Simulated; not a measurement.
# P4Cr2, r2SCAN with spin-orbit coupling: a self-consistent calculation at fixed positions

Program: an electronic-structure code (development build), plane waves with its own PAW datasets. The cell is strained, with displaced atoms. It was generated, and needn't be a real material.

## Input

Lengths are in Å, energies in eV and positions fractional. Keys for the starting density, mixing and convergence are left out.

```yaml
crystal:
  lattice:
    - [-0.051287, 3.055985, 0.050339]
    - [4.149033, -1.597409, 0.035526]
    - [-0.734017, 1.435851, -6.222204]
  atoms:
    - { symbol: P, position: [0.645834, 0.828924, 0.592695] }
    - { symbol: P, position: [0.382829, 0.184715, 0.438488] }
    - { symbol: P, position: [0.209758, 0.238048, 0.963703] }
    - { symbol: P, position: [0.872518, 0.750466, 0.022391] }
    - { symbol: Cr, position: [0.78964, 0.453509, 0.73444] }
    - { symbol: Cr, position: [0.126577, 0.600502, 0.278172] }
kpoints:
  mp_grid: { grid: [6, 5, 3], shift: [0.5, 0.5, 0.0] }
magnetization:
  noncollinear: true
  spin_orbit: true
scf:
  occupations: { method: fermi_dirac, width: 0.0594 }
hamiltonian:
  pseudopotentials: { kind: paw_fr }
  xc: r2scan
basis:
  ecutwfc: 500
```

## Result

- Free energy: -9798.7180 eV per cell, -1633.1197 eV per atom (its zero depends on the PAW datasets)
- Energy extrapolated to zero smearing: -9798.7072 eV per cell
- Valence electrons: 48
- k-points at the start of the run: 45
- Spin: spinor wavefunctions, with every site's spin moment under 0.01 μB

Electrons near each atom are the smooth valence density's integral over a sphere (radii in Å: P 1.39, Cr 1.40). The spheres may overlap, only waves up to 11 Å⁻¹ are summed, and the values aren't ionic charges.

| Atom | Electrons |
|---|---|
| P 1 | 4.88 |
| P 2 | 4.80 |
| P 3 | 5.19 |
| P 4 | 5.41 |
| Cr 5 | 14.43 |
| Cr 6 | 13.83 |

Long-wave Fourier components of the smooth valence density, as the integral over the cell of the density times exp(-iG·r), in electrons:

| h k l | d, Å | Re | Im |
|---|---|---|---|
| 0 0 1 | 6.234 | -2.60 | 1.15 |
| 0 1 0 | 4.088 | -16.9 | 3.30 |
| 0 1 -1 | 3.639 | -7.25 | 0.97 |
| 0 1 1 | 3.234 | 8.46 | -1.82 |
| 0 0 2 | 3.117 | -13.0 | 1.37 |
| 1 -1 1 | 2.829 | 11.4 | 4.41 |
| 1 -1 0 | 2.813 | -9.79 | -7.21 |
| 1 0 0 | 2.802 | 7.90 | 2.17 |
| 1 0 1 | 2.712 | -13.5 | -4.19 |
| 0 1 -2 | 2.647 | 14.7 | -1.62 |
| 1 0 -1 | 2.423 | 14.6 | 3.67 |
| 1 -1 2 | 2.391 | 12.5 | 2.94 |
| 1 -1 -1 | 2.361 | -4.57 | -3.75 |
| 0 1 2 | 2.338 | 13.3 | -3.11 |

A later search on this cell and these settings reached a state 6.1 meV per atom lower, so the state above isn't the ground state.
